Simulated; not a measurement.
# Pd4Au4B8, PBE: a self-consistent calculation at fixed positions

Program: an electronic-structure code (development build), plane waves with its own PAW datasets. The cell is a known structure type with other elements put in, then strained and with its atoms displaced. It was generated, and needn't be a real material.

## Input

Lengths are in Å, energies in eV and positions fractional. Keys for the starting density, mixing and convergence are left out.

```yaml
crystal:
  lattice:
    - [6.405088, 0.023059, 0.087414]
    - [0.011848, 3.33959, 0.004163]
    - [0.118235, 0.01096, 8.84698]
  atoms:
    - { symbol: Pd, position: [0.006785, 0.223274, 0.624243] }
    - { symbol: Pd, position: [0.477083, 0.740794, 0.138681] }
    - { symbol: Pd, position: [0.48154, 0.268761, 0.88074] }
    - { symbol: Pd, position: [0.955803, 0.729263, 0.401406] }
    - { symbol: Au, position: [0.143808, 0.243025, 0.155565] }
    - { symbol: Au, position: [0.352283, 0.758871, 0.650764] }
    - { symbol: Au, position: [0.619894, 0.21498, 0.375123] }
    - { symbol: Au, position: [0.875606, 0.712338, 0.862875] }
    - { symbol: B, position: [0.152343, 0.183514, 0.837424] }
    - { symbol: B, position: [0.3473, 0.808595, 0.351601] }
    - { symbol: B, position: [0.701107, 0.312463, 0.667327] }
    - { symbol: B, position: [0.831408, 0.723203, 0.147839] }
    - { symbol: B, position: [0.207784, 0.270815, 0.406212] }
    - { symbol: B, position: [0.255212, 0.732394, 0.895481] }
    - { symbol: B, position: [0.764923, 0.193797, 0.104514] }
    - { symbol: B, position: [0.780633, 0.73333, 0.601644] }
kpoints:
  mp_grid: { grid: [3, 5, 2], shift: [0.5, 0.5, 0.0] }
magnetization:
  spin_polarized: false
scf:
  occupations: { method: fermi_dirac }
  lower_state_search: "off"
hamiltonian:
  pseudopotentials: { kind: paw }
  xc: pbe
basis:
  ecutwfc: 420
```

## Result

- Free energy: -81727.8448 eV per cell, -5107.9903 eV per atom (its zero depends on the PAW datasets)
- Energy extrapolated to zero smearing: -81727.7509 eV per cell
- Valence electrons: 172
- k-points at the start of the run: 16
- Spin: not polarised

Electrons near each atom are the smooth valence density's integral over a sphere (radii in Å: Pd 1.40, Au 1.40, B 1.15). The spheres may overlap, only waves up to 11 Å⁻¹ are summed, and the values aren't ionic charges.

| Atom | Electrons |
|---|---|
| Pd 1 | 17.93 |
| Pd 2 | 17.56 |
| Pd 3 | 17.57 |
| Pd 4 | 17.66 |
| Au 5 | 17.90 |
| Au 6 | 17.91 |
| Au 7 | 17.91 |
| Au 8 | 17.92 |
| B 9 | 3.03 |
| B 10 | 2.90 |
| B 11 | 3.09 |
| B 12 | 2.92 |
| B 13 | 2.84 |
| B 14 | 3.00 |
| B 15 | 2.84 |
| B 16 | 3.20 |

Long-wave Fourier components of the smooth valence density, as its integral over the cell times exp(-iG·r), in electrons:

| h k l | d, Å | Re | Im |
|---|---|---|---|
| 0 0 1 | 8.845 | -4.04 | 1.70 |
| 1 0 0 | 6.403 | 1.35 | -3.29 |
| 1 0 1 | 5.255 | -13.9 | -0.65 |
| 1 0 -1 | 5.121 | -17.0 | -10.1 |
| 0 0 2 | 4.422 | -9.96 | 1.02 |
| 1 0 2 | 3.686 | -27.4 | 4.71 |
| 1 0 -2 | 3.594 | 34.5 | 9.32 |
| 0 1 0 | 3.340 | -0.33 | 0.37 |
| 2 0 0 | 3.202 | 32.0 | 12.2 |
| 0 1 1 | 3.127 | -8.29 | -2.66 |
| 0 1 -1 | 3.122 | -1.15 | 2.71 |
| 2 0 1 | 3.037 | -28.6 | 3.07 |
| 2 0 -1 | 2.985 | 26.6 | 2.67 |
| 1 1 0 | 2.970 | -4.61 | -1.16 |

This state isn't known to be the ground state.
